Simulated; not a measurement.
# Rh2NiSnBr, r2SCAN: a self-consistent calculation at fixed positions

Program: an electronic-structure code (development build), plane waves with its own PAW datasets. The cell is a crystal's, with a point defect. It was generated, and needn't be a real material.

## Input

Lengths are in Å, energies in eV and positions fractional. Keys for the starting density, mixing and convergence are left out.

```yaml
crystal:
  lattice:
    - [-0.046428, 3.595658, 3.672392]
    - [3.52104, -0.05983, 3.685793]
    - [3.430027, 3.518047, 0.031183]
  atoms:
    - { symbol: Rh, position: [0.262437, 0.24661, 0.248163] }
    - { symbol: Rh, position: [0.751397, 0.752545, 0.749668] }
    - { symbol: Ni, position: [0.001039, 0.003681, 0.999576] }
    - { symbol: Sn, position: [0.488316, 0.501767, 0.50291] }
    - { symbol: Br, position: [0.113279, 0.873552, 0.651805] }
kpoints:
  mp_grid: { grid: [4, 4, 5], shift: [0.0, 0.0, 0.0] }
magnetization:
  spin_polarized: false
scf:
  occupations: { method: gaussian, width: 0.0183 }
  lower_state_search: "off"
hamiltonian:
  pseudopotentials: { kind: paw }
  xc: r2scan
basis:
  ecutwfc: 500
```

## Result

- Free energy: -27496.6330 eV per cell, -5499.3266 eV per atom (its zero depends on the PAW datasets)
- Energy extrapolated to zero smearing: -27496.6325 eV per cell
- Valence electrons: 73
- k-points at the start of the run: 42
- Spin: not polarised

Electrons near each atom are the smooth valence density's integral over a sphere (radii in Å: Rh 1.40, Ni 1.38, Sn 1.40, Br 1.40). The spheres may overlap, only waves up to 11 Å⁻¹ are summed, and the values aren't ionic charges.

| Atom | Electrons |
|---|---|
| Rh 1 | 16.39 |
| Rh 2 | 16.55 |
| Ni 3 | 17.99 |
| Sn 4 | 12.68 |
| Br 5 | 8.70 |

Long-wave Fourier components of the smooth valence density, as its integral over the cell times exp(-iG·r), in electrons:

| h k l | d, Å | Re | Im |
|---|---|---|---|
| 0 1 0 | 4.200 | 8.73 | 2.79 |
| 1 0 0 | 4.178 | 7.58 | -3.57 |
| 1 1 1 | 4.103 | 2.81 | 2.36 |
| 0 0 1 | 4.056 | 2.95 | 3.62 |
| 1 1 0 | 3.663 | 3.04 | 1.50 |
| 1 0 1 | 3.585 | -0.06 | 5.04 |
| 0 1 1 | 3.497 | -3.72 | -0.13 |
| 2 1 1 | 2.569 | 38.1 | 0.90 |
| 0 1 -1 | 2.555 | 38.4 | -2.26 |
| 1 -1 0 | 2.553 | 37.9 | -2.19 |
| 1 2 1 | 2.545 | 35.9 | -0.77 |
| 1 0 -1 | 2.514 | 35.6 | -0.95 |
| 1 1 2 | 2.456 | 36.1 | -2.31 |
| 1 2 0 | 2.208 | 5.95 | 0.19 |

This state isn't known to be the ground state.
